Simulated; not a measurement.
# Nd3GeO8, PBE: a self-consistent calculation at fixed positions

Program: an electronic-structure code (development build), plane waves with its own PAW datasets. The cell is a known structure type with other elements put in, then strained and with its atoms displaced. It was generated, and needn't be a real material.

## Input

Lengths are in Å, energies in eV and positions fractional. Keys for the starting density, mixing and convergence are left out.

```yaml
crystal:
  lattice:
    - [0.020491, 5.320655, -0.023344]
    - [5.435923, 0.020491, -0.002467]
    - [2.730783, 2.694948, -5.545631]
  atoms:
    - { symbol: Nd, position: [0.506333, 0.489877, 0.005185] }
    - { symbol: Nd, position: [0.74309, 0.244496, 0.501159] }
    - { symbol: Nd, position: [0.246614, 0.739422, 0.507653] }
    - { symbol: Ge, position: [0.001968, 0.990218, 0.003369] }
    - { symbol: O, position: [0.534941, 0.548586, 0.309825] }
    - { symbol: O, position: [0.463108, 0.848556, 0.688312] }
    - { symbol: O, position: [0.146717, 0.155725, 0.31674] }
    - { symbol: O, position: [0.854221, 0.444404, 0.686823] }
    - { symbol: O, position: [0.319699, 0.297537, 0.819138] }
    - { symbol: O, position: [0.697904, 0.133782, 0.174357] }
    - { symbol: O, position: [0.894498, 0.905377, 0.801191] }
    - { symbol: O, position: [0.129536, 0.691325, 0.184953] }
kpoints:
  mp_grid: { grid: [4, 4, 3], shift: [0.0, 0.5, 0.0] }
magnetization:
  spin_polarized: false
scf:
  occupations: { method: fermi_dirac }
  lower_state_search: "off"
hamiltonian:
  pseudopotentials: { kind: paw }
  xc: pbe
basis:
  ecutwfc: 420
```

## Result

- Free energy: -30835.4396 eV per cell, -2569.6200 eV per atom (its zero depends on the PAW datasets)
- Energy extrapolated to zero smearing: -30834.7586 eV per cell
- Valence electrons: 104
- k-points at the start of the run: 24
- Spin: not polarised

Electrons near each atom are the smooth valence density's integral over a sphere (radii in Å: Nd 1.40, Ge 1.40, O 0.95). The spheres may overlap, only waves up to 11 Å⁻¹ are summed, and the values aren't ionic charges.

| Atom | Electrons |
|---|---|
| Nd 1 | 11.65 |
| Nd 2 | 11.70 |
| Nd 3 | 11.66 |
| Ge 4 | 13.46 |
| O 5 | 5.68 |
| O 6 | 5.66 |
| O 7 | 5.66 |
| O 8 | 5.66 |
| O 9 | 5.61 |
| O 10 | 5.63 |
| O 11 | 5.62 |
| O 12 | 5.61 |

Long-wave Fourier components of the smooth valence density, as its integral over the cell times exp(-iG·r), in electrons:

| h k l | d, Å | Re | Im |
|---|---|---|---|
| 0 0 1 | 5.533 | 1.60 | 0.30 |
| 0 1 1 | 4.881 | 2.49 | 1.05 |
| 0 1 0 | 4.877 | 1.76 | -1.40 |
| 1 0 1 | 4.811 | 1.21 | 0.42 |
| 1 0 0 | 4.779 | 1.39 | -0.23 |
| 1 1 1 | 3.817 | 6.08 | 0.73 |
| 1 -1 0 | 3.788 | 4.94 | -0.27 |
| 1 1 2 | 3.152 | 29.0 | -0.93 |
| 1 -1 1 | 3.134 | 29.4 | -2.11 |
| 1 1 0 | 3.132 | 31.8 | 1.99 |
| 1 -1 -1 | 3.117 | 28.7 | -2.19 |
| 0 1 2 | 3.053 | 8.53 | 0.09 |
| 0 1 -1 | 3.051 | 7.78 | -1.85 |
| 1 0 2 | 3.044 | 8.36 | 0.00 |

This state isn't known to be the ground state.
